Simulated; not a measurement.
# Pd4In4Eu4, PBE: a self-consistent calculation at fixed positions

Program: an electronic-structure code (development build), plane waves with its own PAW datasets. The cell is disordered. It was generated, and needn't be a real material.

## Input

Lengths are in Å, energies in eV and positions fractional. Keys for the starting density, mixing and convergence are left out.

```yaml
crystal:
  lattice:
    - [6.5704, 0.60078, 0.361264]
    - [-1.000087, 6.471743, 0.241701]
    - [-1.199254, 1.063009, 6.977335]
  atoms:
    - { symbol: Pd, position: [0.764522, 0.796896, 0.841446] }
    - { symbol: Pd, position: [0.575048, 0.736404, 0.159064] }
    - { symbol: Pd, position: [0.268785, 0.808562, 0.368226] }
    - { symbol: Pd, position: [0.910443, 0.594063, 0.413354] }
    - { symbol: In, position: [0.556253, 0.192216, 0.945614] }
    - { symbol: In, position: [0.489824, 0.550621, 0.679223] }
    - { symbol: In, position: [0.04858, 0.102679, 0.129323] }
    - { symbol: In, position: [0.413253, 0.961699, 0.680604] }
    - { symbol: Eu, position: [0.17948, 0.633739, 0.941732] }
    - { symbol: Eu, position: [0.370344, 0.333629, 0.346544] }
    - { symbol: Eu, position: [0.076699, 0.238504, 0.711908] }
    - { symbol: Eu, position: [0.752859, 0.010713, 0.424792] }
kpoints:
  mp_grid: { grid: [3, 3, 3], shift: [0.0, 0.5, 0.5] }
magnetization:
  spin_polarized: false
scf:
  occupations: { method: fermi_dirac }
  lower_state_search: "off"
hamiltonian:
  pseudopotentials: { kind: paw }
  xc: pbe
basis:
  ecutwfc: 420
```

## Result

- Free energy: -85323.5653 eV per cell, -7110.2971 eV per atom (its zero depends on the PAW datasets)
- Energy extrapolated to zero smearing: -85321.8881 eV per cell
- Valence electrons: 192
- k-points at the start of the run: 14
- Spin: not polarised

Electrons near each atom are the smooth valence density's integral over a sphere (radii in Å: Pd 1.40, In 1.40, Eu 1.40). The spheres may overlap, only waves up to 11 Å⁻¹ are summed, and the values aren't ionic charges.

| Atom | Electrons |
|---|---|
| Pd 1 | 17.27 |
| Pd 2 | 17.22 |
| Pd 3 | 17.26 |
| Pd 4 | 17.10 |
| In 5 | 11.45 |
| In 6 | 11.64 |
| In 7 | 11.55 |
| In 8 | 11.80 |
| Eu 9 | 14.79 |
| Eu 10 | 14.84 |
| Eu 11 | 14.85 |
| Eu 12 | 14.83 |

Long-wave Fourier components of the smooth valence density, as its integral over the cell times exp(-iG·r), in electrons:

| h k l | d, Å | Re | Im |
|---|---|---|---|
| 0 0 1 | 6.974 | -9.87 | -3.64 |
| 1 0 0 | 6.569 | -12.6 | -6.03 |
| 0 1 0 | 6.404 | 7.52 | 27.7 |
| 0 1 1 | 5.283 | 9.99 | 3.16 |
| 1 0 -1 | 5.011 | 0.38 | 2.76 |
| 1 -1 0 | 4.681 | 11.1 | 19.4 |
| 1 0 1 | 4.582 | -6.48 | 3.29 |
| 1 1 0 | 4.496 | -15.4 | 2.53 |
| 1 -1 -1 | 4.336 | 13.3 | 6.13 |
| 0 1 -1 | 4.301 | -6.53 | 2.65 |
| 1 1 1 | 3.928 | 3.54 | -7.69 |
| 1 1 -1 | 3.646 | 2.07 | 13.0 |
| 1 -1 1 | 3.553 | 2.43 | 10.4 |
| 0 0 2 | 3.487 | -9.50 | 29.3 |

This state isn't known to be the ground state.
